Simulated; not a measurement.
# Al5Li2LaS6, a composed functional: a self-consistent calculation at fixed positions

Program: an electronic-structure code (development build), plane waves with its own PAW datasets. The cell is a slab in vacuum. It was generated, and needn't be a real material.

## Input

Lengths are in Å, energies in eV and positions fractional. Keys for the starting density, mixing and convergence are left out.

```yaml
crystal:
  lattice:
    - [8.529869, 0.0, 0.0]
    - [-0.492154, -10.11536, 0.0]
    - [0.0, 0.0, 19.3526487]
  atoms:
    - { symbol: Al, position: [0.960954, 0.273201, 0.45816776] }
    - { symbol: Al, position: [0.928423, 0.744853, 0.44386978] }
    - { symbol: Al, position: [0.952152, 0.002248, 0.44368879] }
    - { symbol: Li, position: [0.240017, 0.695985, 0.56078364] }
    - { symbol: Li, position: [0.379433, 0.281056, 0.48976458] }
    - { symbol: La, position: [0.812112, 0.481973, 0.52190504] }
    - { symbol: S, position: [0.106829, 0.098941, 0.51915207] }
    - { symbol: S, position: [0.477777, 0.88433, 0.53063938] }
    - { symbol: S, position: [0.09449, 0.447636, 0.50626533] }
    - { symbol: S, position: [0.495457, 0.543595, 0.53261655] }
    - { symbol: Al, position: [0.649995, 0.030196, 0.45318121] }
    - { symbol: Al, position: [0.270355, 0.954965, 0.43921636] }
    - { symbol: S, position: [0.694974, 0.250864, 0.48278445] }
    - { symbol: S, position: [0.9081, 0.733129, 0.55348283] }
kpoints:
  mp_grid: { grid: [2, 2, 1], shift: [0.0, 0.5, 0.0] }
magnetization:
  spin_polarized: false
scf:
  occupations: { method: fermi_dirac, width: 0.0452 }
  lower_state_search: "off"
hamiltonian:
  pseudopotentials: { kind: paw }
  xc: { exchange: r2scan, correlation: pbesol }
efield:
  axis: 3
  dipole_correction: true
basis:
  ecutwfc: 500
```

## Result

- Free energy: -14852.8196 eV per cell, -1060.9157 eV per atom (its zero depends on the PAW datasets)
- Energy extrapolated to zero smearing: -14852.7868 eV per cell
- Valence electrons: 68
- k-points at the start of the run: 2
- Spin: not polarised

Electrons near each atom are the smooth valence density's integral over a sphere (radii in Å: Al 1.40, Li 1.40, La 1.40, S 1.32). The spheres may overlap, only waves up to 11 Å⁻¹ are summed, and the values aren't ionic charges.

| Atom | Electrons |
|---|---|
| Al 1 | 2.20 |
| Al 2 | 2.09 |
| Al 3 | 2.19 |
| Li 4 | 2.26 |
| Li 5 | 2.23 |
| La 6 | 8.41 |
| S 7 | 5.44 |
| S 8 | 5.16 |
| S 9 | 5.49 |
| S 10 | 5.19 |
| Al 11 | 1.84 |
| Al 12 | 1.67 |
| S 13 | 5.53 |
| S 14 | 5.45 |

Long-wave Fourier components of the smooth valence density, as its integral over the cell times exp(-iG·r), in electrons:

| h k l | d, Å | Re | Im |
|---|---|---|---|
| 0 0 1 | 19.353 | -64.5 | 2.35 |
| 0 1 0 | 10.115 | -6.79 | -0.58 |
| 0 0 2 | 9.676 | 55.1 | -4.99 |
| 0 1 1 | 8.965 | 3.42 | -2.78 |
| 0 1 -1 | 8.965 | 10.6 | 5.14 |
| 1 0 0 | 8.520 | 7.27 | 6.86 |
| 1 0 1 | 7.798 | -6.28 | -7.37 |
| 1 0 -1 | 7.798 | -7.02 | -5.72 |
| 0 1 2 | 6.992 | -0.91 | 4.09 |
| 0 1 -2 | 6.992 | -14.0 | -9.62 |
| 1 -1 0 | 6.678 | -4.08 | -5.97 |
| 0 0 3 | 6.451 | -42.6 | 7.77 |
| 1 0 2 | 6.394 | 4.33 | 6.93 |
| 1 0 -2 | 6.394 | 5.75 | 4.41 |

This state isn't known to be the ground state.
